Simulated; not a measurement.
# B2Co2Ho, PBE: a self-consistent calculation at fixed positions

Program: an electronic-structure code (development build), plane waves with its own PAW datasets. The cell is a known structure type with other elements put in, at an estimated volume. It was generated, and needn't be a real material.

## Input

Lengths are in Å, energies in eV and positions fractional. Keys for the starting density, mixing and convergence are left out.

```yaml
crystal:
  lattice:
    - [0.0, 3.514233, 0.0]
    - [3.514233, 0.0, 0.0]
    - [1.757117, 1.757117, -4.606135]
  atoms:
    - { symbol: B, position: [0.375, 0.375, 0.25] }
    - { symbol: B, position: [0.625, 0.625, 0.75] }
    - { symbol: Co, position: [0.75, 0.25, 0.5] }
    - { symbol: Co, position: [0.25, 0.75, 0.5] }
    - { symbol: Ho, position: [0.0, 0.0, 0.0] }
kpoints:
  mp_grid: { grid: [6, 6, 4], shift: [0.0, 0.0, 0.5] }
magnetization:
  spin_polarized: false
scf:
  occupations: { method: gaussian, width: 0.039 }
  lower_state_search: "off"
hamiltonian:
  pseudopotentials: { kind: paw }
  xc: pbe
basis:
  ecutwfc: 420
```

## Result

- Free energy: -21882.8619 eV per cell, -4376.5724 eV per atom (its zero depends on the PAW datasets)
- Energy extrapolated to zero smearing: -21882.8473 eV per cell
- Valence electrons: 61
- k-points at the start of the run: 42
- Spin: not polarised

Electrons near each atom are the smooth valence density's integral over a sphere (radii in Å: B 1.15, Co 1.39, Ho 1.40). The spheres may overlap, only waves up to 11 Å⁻¹ are summed, and the values aren't ionic charges.

| Atom | Electrons |
|---|---|
| B 1 | 2.88 |
| B 2 | 2.88 |
| Co 3 | 17.32 |
| Co 4 | 17.32 |
| Ho 5 | 19.06 |

Long-wave Fourier components of the smooth valence density, as its integral over the cell times exp(-iG·r), in electrons:

| h k l | d, Å | Re | Im |
|---|---|---|---|
| 0 0 1 | 4.606 | -12.7 | 0.00 |
| 0 1 1 | 3.283 | 12.2 | 0.00 |
| 1 0 1 | 3.283 | 12.2 | 0.00 |
| 0 1 0 | 3.283 | 12.2 | 0.00 |
| 1 0 0 | 3.283 | 12.2 | 0.00 |
| 1 1 1 | 2.485 | -8.94 | 0.00 |
| 1 -1 0 | 2.485 | -8.94 | 0.00 |
| 0 1 2 | 2.312 | 12.1 | 0.00 |
| 1 0 2 | 2.312 | 12.1 | 0.00 |
| 0 1 -1 | 2.312 | 12.1 | 0.00 |
| 1 0 -1 | 2.312 | 12.1 | 0.00 |
| 0 0 2 | 2.303 | 30.5 | 0.00 |
| 1 1 2 | 2.187 | 30.8 | 0.00 |
| 1 -1 1 | 2.187 | 30.8 | 0.00 |

This state isn't known to be the ground state.
